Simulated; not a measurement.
# O3HfCa, PBE: a self-consistent calculation at fixed positions

Program: an electronic-structure code (development build), plane waves with its own PAW datasets. The cell is a known structure type with other elements put in, then strained and with its atoms displaced. It was generated, and needn't be a real material.

## Input

Lengths are in Å, energies in eV and positions fractional. Keys for the starting density, mixing and convergence are left out.

```yaml
crystal:
  lattice:
    - [4.122931, -0.043358, -0.03809]
    - [-0.043358, 4.097464, -0.028398]
    - [-0.03809, -0.028398, 4.067283]
  atoms:
    - { symbol: O, position: [0.502399, 0.493927, 0.991678] }
    - { symbol: O, position: [0.996359, 0.501034, 0.499479] }
    - { symbol: O, position: [0.502261, 0.996992, 0.499609] }
    - { symbol: Hf, position: [0.502814, 0.506329, 0.498067] }
    - { symbol: Ca, position: [0.997685, 0.987509, 0.987697] }
kpoints:
  mp_grid: { grid: [5, 5, 5], shift: [0.0, 0.0, 0.5] }
magnetization:
  spin_polarized: false
scf:
  occupations: { method: cold, width: 0.0408 }
  lower_state_search: "off"
hamiltonian:
  pseudopotentials: { kind: paw }
  xc: pbe
basis:
  ecutwfc: 420
```

## Result

- Free energy: -19248.9375 eV per cell, -3849.7875 eV per atom (its zero depends on the PAW datasets)
- Energy extrapolated to zero smearing: -19248.9375 eV per cell
- Valence electrons: 54
- k-points at the start of the run: 63
- Spin: not polarised

Electrons near each atom are the smooth valence density's integral over a sphere (radii in Å: O 0.95, Hf 1.40, Ca 1.40). The spheres may overlap, only waves up to 11 Å⁻¹ are summed, and the values aren't ionic charges.

| Atom | Electrons |
|---|---|
| O 1 | 5.77 |
| O 2 | 5.75 |
| O 3 | 5.76 |
| Hf 4 | 24.68 |
| Ca 5 | 8.25 |

Long-wave Fourier components of the smooth valence density, as the integral over the cell of the density times exp(-iG·r), in electrons:

| h k l | d, Å | Re | Im |
|---|---|---|---|
| 1 0 0 | 4.122 | -18.8 | 0.74 |
| 0 1 0 | 4.096 | -18.8 | 1.29 |
| 0 0 1 | 4.066 | -18.8 | 0.54 |
| 1 -1 0 | 2.937 | 18.1 | -0.20 |
| 1 0 -1 | 2.922 | 18.0 | -0.71 |
| 0 1 -1 | 2.907 | 17.9 | -0.94 |
| 1 1 0 | 2.875 | 17.8 | -0.46 |
| 1 0 1 | 2.868 | 17.8 | 0.07 |
| 0 1 1 | 2.866 | 17.7 | -0.14 |
| 1 -1 -1 | 2.385 | 1.13 | -1.22 |
| 1 -1 1 | 2.377 | 1.19 | -0.43 |
| 1 1 -1 | 2.374 | 1.21 | 1.03 |
| 1 1 1 | 2.322 | 1.01 | 1.76 |
| 2 0 0 | 2.061 | 25.9 | -0.37 |

This state isn't known to be the ground state.
